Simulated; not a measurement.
# Ba2Co2S4, PBEsol: a self-consistent calculation at fixed positions

Program: an electronic-structure code (development build), plane waves with its own PAW datasets. The cell is strained, with displaced atoms. It was generated, and needn't be a real material.

## Input

Lengths are in Å, energies in eV and positions fractional. Keys for the starting density, mixing and convergence are left out.

```yaml
crystal:
  lattice:
    - [4.719909, -0.063748, 0.102549]
    - [-0.124582, 8.997761, 0.035671]
    - [0.067077, 0.018718, 4.666075]
  atoms:
    - { symbol: Ba, position: [0.696421, 0.197087, 0.795221] }
    - { symbol: Ba, position: [0.288924, 0.822522, 0.242261] }
    - { symbol: Co, position: [0.785911, 0.600362, 0.789733], spin: 3, spin_axis: [0.45343, -0.00242, 0.89129] }
    - { symbol: Co, position: [0.159592, 0.421342, 0.219887], spin: 3, spin_axis: [0.44061, -0.00977, -0.89765] }
    - { symbol: S, position: [0.684764, 0.841601, 0.731835] }
    - { symbol: S, position: [0.215471, 0.166217, 0.228854] }
    - { symbol: S, position: [0.730275, 0.502019, 0.296556] }
    - { symbol: S, position: [0.293069, 0.50915, 0.707998] }
kpoints:
  mp_grid: { grid: [4, 2, 4], shift: [0.5, 0.5, 0.0] }
magnetization:
  noncollinear: true
  spin_orbit: false
scf:
  occupations: { method: fermi_dirac }
hamiltonian:
  pseudopotentials: { kind: paw }
  xc: pbesol
basis:
  ecutwfc: 420
```

## Result

- Free energy: -25458.6425 eV per cell, -3182.3303 eV per atom (its zero depends on the PAW datasets)
- Energy extrapolated to zero smearing: -25458.5218 eV per cell
- Valence electrons: 78
- k-points at the start of the run: 16
- Spin: spinor wavefunctions
- Total spin moment of the cell: about (0.0, 0.0, -0.1) μB

Electrons near each atom are the smooth valence density's integral over a sphere (radii in Å: Ba 1.40, Co 1.39, S 1.32). The spheres may overlap, only waves up to 11 Å⁻¹ are summed, and the values aren't ionic charges. The spin moments are the program's own, under a smooth weight round each atom that overlaps its neighbours', so an atom can show some of a neighbour's spin and they needn't add up to the total.

| Atom | Electrons | Spin moment (x, y, z), μB |
|---|---|---|
| Ba 1 | 7.34 | 0.00, 0.00, 0.01 |
| Ba 2 | 7.36 | 0.00, 0.00, -0.01 |
| Co 3 | 16.42 | 0.02, 0.01, 1.70 |
| Co 4 | 16.51 | -0.02, -0.01, -1.70 |
| S 5 | 5.35 | 0.00, 0.00, 0.09 |
| S 6 | 5.31 | 0.00, 0.00, -0.07 |
| S 7 | 5.33 | 0.00, 0.00, -0.04 |
| S 8 | 5.24 | 0.00, 0.00, -0.01 |

Long-wave Fourier components of the smooth valence density, as its integral over the cell times exp(-iG·r), in electrons:

| h k l | d, Å | Re | Im |
|---|---|---|---|
| 0 1 0 | 8.995 | -26.1 | 1.72 |
| 1 0 0 | 4.717 | 5.27 | 1.61 |
| 0 0 1 | 4.663 | 6.16 | -0.38 |
| 0 2 0 | 4.497 | 8.70 | -1.09 |
| 1 -1 0 | 4.225 | 1.27 | 2.09 |
| 0 1 1 | 4.155 | -14.5 | -0.69 |
| 1 1 0 | 4.131 | -20.1 | -4.81 |
| 0 1 -1 | 4.125 | 9.63 | -1.96 |
| 1 0 1 | 3.378 | -29.2 | -5.74 |
| 1 -2 0 | 3.301 | -15.8 | -3.83 |
| 1 0 -1 | 3.258 | 32.6 | 7.78 |
| 0 2 1 | 3.252 | 22.7 | -5.62 |
| 0 2 -1 | 3.223 | -23.1 | 1.38 |
| 1 2 0 | 3.211 | 26.4 | -0.73 |

This state isn't known to be the ground state.
